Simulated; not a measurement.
# S6PdSn2, LDA with spin-orbit coupling: a self-consistent calculation at fixed positions

Program: an electronic-structure code (development build), plane waves with its own PAW datasets. The cell is a known structure type with other elements put in, at an estimated volume. It was generated, and needn't be a real material.

## Input

Lengths are in Å, energies in eV and positions fractional. Keys for the starting density, mixing and convergence are left out.

```yaml
crystal:
  lattice:
    - [0.0, 3.404994, 0.0]
    - [6.133048, -1.702497, 0.0]
    - [-1.636541, 1.702497, -9.351403]
  atoms:
    - { symbol: S, position: [0.01129, 0.78154, 0.75896] }
    - { symbol: S, position: [0.98871, 0.21846, 0.24104] }
    - { symbol: Pd, position: [0.0, 0.0, 0.0] }
    - { symbol: S, position: [0.78096, 0.68914, 0.12722] }
    - { symbol: S, position: [0.21904, 0.31086, 0.87278] }
    - { symbol: Sn, position: [0.31514, 0.92395, 0.29367] }
    - { symbol: Sn, position: [0.68486, 0.07605, 0.70633] }
    - { symbol: S, position: [0.34127, 0.22245, 0.53991] }
    - { symbol: S, position: [0.65873, 0.77755, 0.46009] }
kpoints:
  mp_grid: { grid: [6, 3, 2], shift: [0.0, 0.5, 0.5] }
magnetization:
  noncollinear: true
  spin_orbit: true
scf:
  occupations: { method: fermi_dirac }
hamiltonian:
  pseudopotentials: { kind: paw_fr }
  xc: lda
basis:
  ecutwfc: 420
```

## Result

- Free energy: -23826.5767 eV per cell, -2647.3974 eV per atom (its zero depends on the PAW datasets)
- Energy extrapolated to zero smearing: -23826.4543 eV per cell
- Valence electrons: 82
- k-points at the start of the run: 18
- Spin: spinor wavefunctions, with every site's spin moment under 0.01 μB

Electrons near each atom are the smooth valence density's integral over a sphere (radii in Å: S 1.32, Pd 1.40, Sn 1.40). The spheres may overlap, only waves up to 11 Å⁻¹ are summed, and the values aren't ionic charges.

| Atom | Electrons |
|---|---|
| S 1 | 5.19 |
| S 2 | 5.19 |
| Pd 3 | 17.29 |
| S 4 | 5.20 |
| S 5 | 5.20 |
| Sn 6 | 12.32 |
| Sn 7 | 12.32 |
| S 8 | 5.19 |
| S 9 | 5.19 |

Long-wave Fourier components of the smooth valence density, as its integral over the cell times exp(-iG·r), in electrons:

| h k l | d, Å | Re | Im |
|---|---|---|---|
| 0 0 1 | 9.351 | 7.67 | 0.00 |
| 0 1 0 | 6.041 | 36.9 | 0.00 |
| 0 1 -1 | 5.527 | -3.30 | 0.00 |
| 0 1 1 | 4.717 | 15.1 | 0.00 |
| 0 0 2 | 4.676 | -4.67 | 0.00 |
| 0 1 -2 | 4.051 | 0.79 | 0.00 |
| 0 1 2 | 3.423 | -3.33 | 0.00 |
| 1 0 0 | 3.254 | 9.22 | 0.00 |
| 1 -1 1 | 3.254 | 9.22 | 0.00 |
| 1 0 1 | 3.203 | 8.75 | 0.00 |
| 1 -1 0 | 3.203 | 8.75 | 0.00 |
| 0 0 3 | 3.117 | 15.2 | 0.00 |
| 0 2 -1 | 3.031 | 2.18 | 0.00 |
| 0 2 0 | 3.021 | 7.74 | 0.00 |

This state isn't known to be the ground state.
